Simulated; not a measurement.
# SrF6Cr, r2SCAN: a self-consistent calculation at fixed positions

Program: an electronic-structure code (development build), plane waves with its own PAW datasets. The cell is strained, with displaced atoms. It was generated, and needn't be a real material.

## Input

Lengths are in Å, energies in eV and positions fractional. Keys for the starting density, mixing and convergence are left out.

```yaml
crystal:
  lattice:
    - [3.445156, 2.084843, 2.218134]
    - [-3.489677, 2.055614, 2.313529]
    - [-0.047573, -4.129639, 2.256127]
  atoms:
    - { symbol: Sr, position: [0.503171, 0.50034, 0.490402] }
    - { symbol: F, position: [0.274854, 0.89401, 0.271855] }
    - { symbol: F, position: [0.265591, 0.260723, 0.891597] }
    - { symbol: F, position: [0.894331, 0.2592, 0.270912] }
    - { symbol: F, position: [0.734272, 0.109831, 0.738705] }
    - { symbol: F, position: [0.115945, 0.73621, 0.745191] }
    - { symbol: F, position: [0.735306, 0.740133, 0.122681] }
    - { symbol: Cr, position: [0.996215, 0.008664, 0.011361] }
kpoints:
  mp_grid: { grid: [4, 4, 4], shift: [0.0, 0.5, 0.5] }
magnetization:
  spin_polarized: false
scf:
  occupations: { method: gaussian, width: 0.0145 }
  lower_state_search: "off"
hamiltonian:
  pseudopotentials: { kind: paw }
  xc: r2scan
total_charge: -1
basis:
  ecutwfc: 500
```

## Result

- Free energy: -11795.8763 eV per cell, -1474.4845 eV per atom (its zero depends on the PAW datasets)
- Energy extrapolated to zero smearing: -11795.8736 eV per cell
- Valence electrons: 67
- k-points at the start of the run: 32
- Spin: not polarised

Electrons near each atom are the smooth valence density's integral over a sphere (radii in Å: Sr 1.40, F 0.96, Cr 1.40). The spheres may overlap, only waves up to 11 Å⁻¹ are summed, and the values aren't ionic charges.

| Atom | Electrons |
|---|---|
| Sr 1 | 7.99 |
| F 2 | 6.83 |
| F 3 | 6.81 |
| F 4 | 6.85 |
| F 5 | 6.84 |
| F 6 | 6.80 |
| F 7 | 6.82 |
| Cr 8 | 16.07 |

Long-wave Fourier components of the smooth valence density, as its integral over the cell times exp(-iG·r), in electrons:

| h k l | d, Å | Re | Im |
|---|---|---|---|
| 0 0 1 | 4.569 | 11.8 | -1.52 |
| 0 1 0 | 4.565 | 12.8 | -0.70 |
| 1 0 0 | 4.476 | 11.6 | 0.09 |
| 1 0 -1 | 3.563 | 10.4 | 0.04 |
| 0 1 -1 | 3.537 | 10.6 | 0.07 |
| 1 -1 0 | 3.466 | 10.5 | 1.19 |
| 0 1 1 | 2.990 | 15.6 | -1.10 |
| 1 1 0 | 2.981 | 15.1 | -0.67 |
| 1 0 1 | 2.925 | 15.7 | -0.40 |
| 1 1 -1 | 2.823 | 14.5 | 0.64 |
| 1 -1 -1 | 2.795 | 13.4 | 2.14 |
| 1 -1 1 | 2.730 | 14.3 | -0.95 |
| 0 0 2 | 2.285 | -6.28 | 0.70 |
| 0 2 0 | 2.283 | -5.59 | -1.10 |

This state isn't known to be the ground state.
